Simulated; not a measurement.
# H6Cs2Be2, PBE: a self-consistent calculation at fixed positions

Program: an electronic-structure code (development build), plane waves with its own PAW datasets. The cell is strained, with displaced atoms. It was generated, and needn't be a real material.

## Input

Lengths are in Å, energies in eV and positions fractional. Keys for the starting density, mixing and convergence are left out.

```yaml
crystal:
  lattice:
    - [5.144076, 0.043479, -0.017677]
    - [0.050636, 5.980515, -0.025641]
    - [-2.468643, -0.052882, 7.577918]
  atoms:
    - { symbol: H, position: [0.912184, 0.249693, 0.641076] }
    - { symbol: H, position: [0.093177, 0.748682, 0.360309] }
    - { symbol: Cs, position: [0.181091, 0.748933, 0.765714] }
    - { symbol: Cs, position: [0.824297, 0.249975, 0.231374] }
    - { symbol: H, position: [0.699714, 0.449389, 0.826895] }
    - { symbol: H, position: [0.301303, 0.94996, 0.168888] }
    - { symbol: H, position: [0.304581, 0.54902, 0.168316] }
    - { symbol: H, position: [0.690753, 0.047283, 0.830445] }
    - { symbol: Be, position: [0.757131, 0.251777, 0.762298] }
    - { symbol: Be, position: [0.241858, 0.752719, 0.241293] }
kpoints:
  mp_grid: { grid: [4, 3, 3], shift: [0.5, 0.0, 0.5] }
magnetization:
  spin_polarized: false
scf:
  occupations: { method: fermi_dirac }
  lower_state_search: "off"
hamiltonian:
  pseudopotentials: { kind: paw }
  xc: pbe
basis:
  ecutwfc: 420
```

## Result

- Free energy: -11623.4131 eV per cell, -1162.3413 eV per atom (its zero depends on the PAW datasets)
- Energy extrapolated to zero smearing: -11623.4131 eV per cell
- Valence electrons: 28
- k-points at the start of the run: 18
- Spin: not polarised

Electrons near each atom are the smooth valence density's integral over a sphere (radii in Å: H 0.66, Cs 1.40, Be 1.31). The spheres may overlap, only waves up to 11 Å⁻¹ are summed, and the values aren't ionic charges.

| Atom | Electrons |
|---|---|
| H 1 | 0.69 |
| H 2 | 0.70 |
| Cs 3 | 6.68 |
| Cs 4 | 6.68 |
| H 5 | 0.72 |
| H 6 | 0.70 |
| H 7 | 0.69 |
| H 8 | 0.69 |
| Be 9 | 2.25 |
| Be 10 | 2.25 |

Long-wave Fourier components of the smooth valence density, as its integral over the cell times exp(-iG·r), in electrons:

| h k l | d, Å | Re | Im |
|---|---|---|---|
| 0 0 1 | 7.569 | 2.51 | 0.04 |
| 0 1 0 | 5.980 | -0.04 | 0.00 |
| 1 0 0 | 4.885 | 5.47 | -0.12 |
| 1 0 -1 | 4.855 | -4.83 | 0.28 |
| 0 1 -1 | 4.712 | 6.12 | -0.05 |
| 0 1 1 | 4.673 | -6.06 | -0.18 |
| 1 1 0 | 3.808 | 11.8 | -0.15 |
| 1 1 -1 | 3.804 | 3.68 | -0.02 |
| 0 0 2 | 3.785 | -12.8 | -0.15 |
| 1 -1 0 | 3.759 | -11.7 | 0.12 |
| 1 -1 -1 | 3.735 | -3.60 | 0.16 |
| 1 0 1 | 3.621 | 0.61 | -0.06 |
| 1 0 -2 | 3.583 | -2.64 | 0.16 |
| 0 1 -2 | 3.210 | 2.06 | 0.00 |

This state isn't known to be the ground state.
